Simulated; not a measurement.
# GaSc3, r2SCAN: a self-consistent calculation at fixed positions

Program: an electronic-structure code (development build), plane waves with its own PAW datasets. The cell is a known structure type with other elements put in, then strained and with its atoms displaced. It was generated, and needn't be a real material.

## Input

Lengths are in Å, energies in eV and positions fractional. Keys for the starting density, mixing and convergence are left out.

```yaml
crystal:
  lattice:
    - [4.329585, -0.079077, 0.140396]
    - [-0.079077, 4.069538, -0.034412]
    - [0.140396, -0.034412, 4.286105]
  atoms:
    - { symbol: Ga, position: [0.998736, 0.99465, 0.013086] }
    - { symbol: Sc, position: [0.997841, 0.465237, 0.520365] }
    - { symbol: Sc, position: [0.516323, 0.983801, 0.477043] }
    - { symbol: Sc, position: [0.491109, 0.53679, 0.975969] }
kpoints:
  mp_grid: { grid: [4, 5, 4], shift: [0.0, 0.0, 0.0] }
magnetization:
  spin_polarized: false
scf:
  occupations: { method: gaussian, width: 0.0161 }
  lower_state_search: "off"
hamiltonian:
  pseudopotentials: { kind: paw }
  xc: r2scan
basis:
  ecutwfc: 500
```

## Result

- Free energy: -10212.7610 eV per cell, -2553.1902 eV per atom (its zero depends on the PAW datasets)
- Energy extrapolated to zero smearing: -10212.7605 eV per cell
- Valence electrons: 46
- k-points at the start of the run: 42
- Spin: not polarised

Electrons near each atom are the smooth valence density's integral over a sphere (radii in Å: Ga 1.40, Sc 1.40). The spheres may overlap, only waves up to 11 Å⁻¹ are summed, and the values aren't ionic charges.

| Atom | Electrons |
|---|---|
| Ga 1 | 12.28 |
| Sc 2 | 9.68 |
| Sc 3 | 9.73 |
| Sc 4 | 9.70 |

Long-wave Fourier components of the smooth valence density, as its integral over the cell times exp(-iG·r), in electrons:

| h k l | d, Å | Re | Im |
|---|---|---|---|
| 1 0 0 | 4.320 | 2.68 | 0.58 |
| 0 0 1 | 4.279 | 2.64 | 0.20 |
| 0 1 0 | 4.067 | 2.98 | 1.28 |
| 1 0 1 | 3.143 | 3.05 | -1.03 |
| 1 -1 0 | 3.018 | 2.89 | 4.11 |
| 0 1 -1 | 2.970 | 2.90 | 5.74 |
| 1 0 -1 | 2.946 | 2.77 | -0.96 |
| 0 1 1 | 2.926 | 3.07 | -0.91 |
| 1 1 0 | 2.908 | 2.97 | -2.07 |
| 1 -1 1 | 2.534 | 23.5 | -0.68 |
| 1 1 1 | 2.443 | 23.4 | 0.82 |
| 1 -1 -1 | 2.403 | 22.7 | -0.99 |
| 1 1 -1 | 2.369 | 22.1 | 0.40 |
| 2 0 0 | 2.160 | 20.7 | -0.17 |

This state isn't known to be the ground state.
